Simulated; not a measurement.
# W4Te8, PBE: a self-consistent calculation at fixed positions

Program: an electronic-structure code (development build), plane waves with its own PAW datasets. The cell is strained, with displaced atoms. It was generated, and needn't be a real material.

## Input

Lengths are in Å, energies in eV and positions fractional. Keys for the starting density, mixing and convergence are left out.

```yaml
crystal:
  lattice:
    - [6.368675, 0.000177, 0.01727]
    - [9.9e-05, 3.531463, 0.008338]
    - [0.03868, 0.033557, 14.240845]
  atoms:
    - { symbol: W, position: [0.565676, 0.003296, 0.990112] }
    - { symbol: W, position: [0.44647, 0.528934, 0.481854] }
    - { symbol: W, position: [0.863808, 0.457612, 0.97967] }
    - { symbol: W, position: [0.096666, 0.088051, 0.492931] }
    - { symbol: Te, position: [0.285087, 0.492515, 0.083946] }
    - { symbol: Te, position: [0.686687, 0.050925, 0.600775] }
    - { symbol: Te, position: [0.375436, 0.031379, 0.34408] }
    - { symbol: Te, position: [0.647025, 0.490834, 0.825254] }
    - { symbol: Te, position: [0.836487, 0.474027, 0.383038] }
    - { symbol: Te, position: [0.13311, 0.999618, 0.888612] }
    - { symbol: Te, position: [0.80076, 0.032704, 0.13557] }
    - { symbol: Te, position: [0.206915, 0.49659, 0.643322] }
kpoints:
  mp_grid: { grid: [3, 5, 2], shift: [0.0, 0.5, 0.0] }
magnetization:
  spin_polarized: false
scf:
  occupations: { method: fermi_dirac }
  lower_state_search: "off"
hamiltonian:
  pseudopotentials: { kind: paw }
  xc: pbe
basis:
  ecutwfc: 420
```

## Result

- Free energy: -97377.3479 eV per cell, -8114.7790 eV per atom (its zero depends on the PAW datasets)
- Energy extrapolated to zero smearing: -97377.2488 eV per cell
- Valence electrons: 184
- k-points at the start of the run: 16
- Spin: not polarised

Electrons near each atom are the smooth valence density's integral over a sphere (radii in Å: W 1.40, Te 1.40). The spheres may overlap, only waves up to 11 Å⁻¹ are summed, and the values aren't ionic charges.

| Atom | Electrons |
|---|---|
| W 1 | 12.55 |
| W 2 | 12.45 |
| W 3 | 12.64 |
| W 4 | 12.34 |
| Te 5 | 14.10 |
| Te 6 | 14.09 |
| Te 7 | 14.24 |
| Te 8 | 14.13 |
| Te 9 | 14.14 |
| Te 10 | 14.14 |
| Te 11 | 14.21 |
| Te 12 | 14.13 |

Long-wave Fourier components of the smooth valence density, as its integral over the cell times exp(-iG·r), in electrons:

| h k l | d, Å | Re | Im |
|---|---|---|---|
| 0 0 1 | 14.241 | 0.22 | 2.81 |
| 0 0 2 | 7.120 | 44.7 | 7.48 |
| 1 0 0 | 6.369 | -6.64 | 4.96 |
| 1 0 1 | 5.825 | 4.31 | 13.8 |
| 1 0 -1 | 5.802 | 3.50 | 11.7 |
| 1 0 2 | 4.760 | -0.47 | -2.49 |
| 0 0 3 | 4.747 | 5.51 | -5.00 |
| 1 0 -2 | 4.734 | 3.99 | -1.17 |
| 1 0 3 | 3.816 | -5.60 | 1.18 |
| 1 0 -3 | 3.796 | -4.41 | -8.36 |
| 0 0 4 | 3.560 | -33.5 | -7.97 |
| 0 1 0 | 3.531 | -1.68 | -16.2 |
| 0 1 1 | 3.431 | 1.08 | -5.13 |
| 0 1 -1 | 3.424 | 4.63 | 12.4 |

This state isn't known to be the ground state.
